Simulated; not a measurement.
# BaMg2LiSi2, HSE06: a self-consistent calculation at fixed positions

Program: an electronic-structure code (development build), plane waves with its own PAW datasets. The cell is a crystal's, with a point defect. It was generated, and needn't be a real material.

## Input

Lengths are in Å, energies in eV and positions fractional. Keys for the starting density, mixing and convergence are left out.

```yaml
crystal:
  lattice:
    - [2.293957, 3.955995, 0.013011]
    - [-2.2285, 3.918203, 0.009778]
    - [-2.244185, 1.318425, 8.576547]
  atoms:
    - { symbol: Ba, position: [0.988362, 0.007848, 0.004041] }
    - { symbol: Mg, position: [0.854244, 0.27163, 0.591107] }
    - { symbol: Mg, position: [0.125089, 0.726207, 0.40732] }
    - { symbol: Li, position: [0.421917, 0.141292, 0.284261] }
    - { symbol: Si, position: [0.749374, 0.472666, 0.273596] }
    - { symbol: Si, position: [0.251937, 0.512684, 0.727801] }
kpoints:
  mp_grid: { grid: [3, 3, 1], shift: [0, 0, 0] }
magnetization:
  spin_polarized: false
scf:
  occupations: { method: fermi_dirac }
hamiltonian:
  pseudopotentials: { kind: paw }
  xc: hse06
basis:
  ecutwfc: 420
```

## Result

The hybrid ran on the mesh above. Its free energy and density were then corrected to a 5×5×2 mesh, by adding the change that a PBE run showed between the two meshes.

- Free energy: -11280.8425 eV per cell, -1880.1404 eV per atom (its zero depends on the PAW datasets)
- Valence electrons: 41
- k-points at the start of the run: 5
- Spin: not polarised

Electrons near each atom are the smooth valence density's integral over a sphere (radii in Å: Ba 1.40, Mg 1.40, Li 1.40, Si 1.40). The spheres may overlap, only waves up to 11 Å⁻¹ are summed, and the values aren't ionic charges.

| Atom | Electrons |
|---|---|
| Ba 1 | 7.34 |
| Mg 2 | 8.91 |
| Mg 3 | 8.98 |
| Li 4 | 2.82 |
| Si 5 | 3.24 |
| Si 6 | 3.01 |

Long-wave Fourier components of the smooth valence density, as its integral over the cell times exp(-iG·r), in electrons:

| h k l | d, Å | Re | Im |
|---|---|---|---|
| 0 0 1 | 8.574 | -8.89 | -2.98 |
| 0 0 2 | 4.287 | 5.66 | 0.78 |
| 1 0 0 | 3.906 | 13.5 | 0.14 |
| 1 1 0 | 3.888 | 13.8 | 1.64 |
| 0 1 1 | 3.850 | 13.4 | -1.14 |
| 1 0 -1 | 3.771 | 0.27 | -1.21 |
| 1 1 1 | 3.770 | 0.25 | 1.36 |
| 0 1 0 | 3.725 | 0.23 | -1.99 |
| 1 0 1 | 3.372 | -7.73 | 1.00 |
| 1 1 -1 | 3.349 | -7.63 | -2.49 |
| 0 1 2 | 3.333 | -7.82 | 1.32 |
| 1 1 2 | 3.135 | -0.87 | -1.90 |
| 1 0 -2 | 3.127 | -0.57 | 1.50 |
| 0 1 -1 | 3.102 | -0.62 | 1.32 |

This state isn't known to be the ground state.
